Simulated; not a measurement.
# Ti2S6Ba2, HSE06: a self-consistent calculation at fixed positions

Program: an electronic-structure code (development build), plane waves with its own PAW datasets. The cell is strained, with displaced atoms. It was generated, and needn't be a real material.

## Input

Lengths are in Å, energies in eV and positions fractional. Keys for the starting density, mixing and convergence are left out.

```yaml
crystal:
  lattice:
    - [7.068542, 0.035882, 0.159434]
    - [-3.503196, 5.896415, -0.044256]
    - [0.136826, 0.035141, 5.856592]
  atoms:
    - { symbol: Ti, position: [0.987403, 0.993447, 0.008483] }
    - { symbol: Ti, position: [0.989383, 0.997277, 0.502832] }
    - { symbol: S, position: [0.158853, 0.326648, 0.255775] }
    - { symbol: S, position: [0.838524, 0.160565, 0.748476] }
    - { symbol: S, position: [0.657567, 0.829727, 0.249261] }
    - { symbol: S, position: [0.83429, 0.676649, 0.755882] }
    - { symbol: S, position: [0.156004, 0.824161, 0.243851] }
    - { symbol: S, position: [0.325896, 0.16702, 0.769568] }
    - { symbol: Ba, position: [0.33653, 0.668364, 0.744227] }
    - { symbol: Ba, position: [0.649464, 0.324503, 0.253054] }
kpoints:
  mp_grid: { grid: [2, 2, 2], shift: [0, 0, 0] }
magnetization:
  spin_polarized: false
scf:
  occupations: { method: fermi_dirac, width: 0.1062 }
hamiltonian:
  pseudopotentials: { kind: paw }
  xc: hse06
basis:
  ecutwfc: 420
```

## Result

The hybrid ran on the mesh above. Its free energy and density were then corrected to a 3×3×3 mesh, by adding the change that a PBE run showed between the two meshes.

- Free energy: -22339.8037 eV per cell, -2233.9804 eV per atom (its zero depends on the PAW datasets)
- Valence electrons: 80
- k-points at the start of the run: 8
- Spin: not polarised

Electrons near each atom are the smooth valence density's integral over a sphere (radii in Å: Ti 1.40, S 1.32, Ba 1.40). The spheres may overlap, only waves up to 11 Å⁻¹ are summed, and the values aren't ionic charges.

| Atom | Electrons |
|---|---|
| Ti 1 | 10.96 |
| Ti 2 | 10.92 |
| S 3 | 5.38 |
| S 4 | 5.40 |
| S 5 | 5.37 |
| S 6 | 5.41 |
| S 7 | 5.34 |
| S 8 | 5.34 |
| Ba 9 | 7.27 |
| Ba 10 | 7.26 |

Long-wave Fourier components of the smooth valence density, as the integral over the cell of the density times exp(-iG·r), in electrons:

| h k l | d, Å | Re | Im |
|---|---|---|---|
| 1 0 0 | 6.090 | 18.1 | 1.03 |
| 1 -1 0 | 6.037 | 19.3 | 1.24 |
| 0 1 0 | 5.914 | 18.8 | 0.77 |
| 0 0 1 | 5.852 | 0.37 | -0.39 |
| 1 0 1 | 4.319 | 2.35 | 0.02 |
| 1 -1 1 | 4.274 | -2.53 | -0.82 |
| 0 1 1 | 4.184 | -2.20 | 0.11 |
| 0 1 -1 | 4.136 | 3.04 | 0.21 |
| 1 -1 -1 | 4.134 | 3.16 | -1.23 |
| 1 0 -1 | 4.127 | -2.29 | -0.30 |
| 2 -1 0 | 3.531 | 17.7 | 2.28 |
| 1 1 0 | 3.457 | 17.4 | 2.13 |
| 1 -2 0 | 3.428 | 17.5 | 0.69 |
| 2 -1 1 | 3.087 | -0.43 | -0.23 |

This state isn't known to be the ground state.
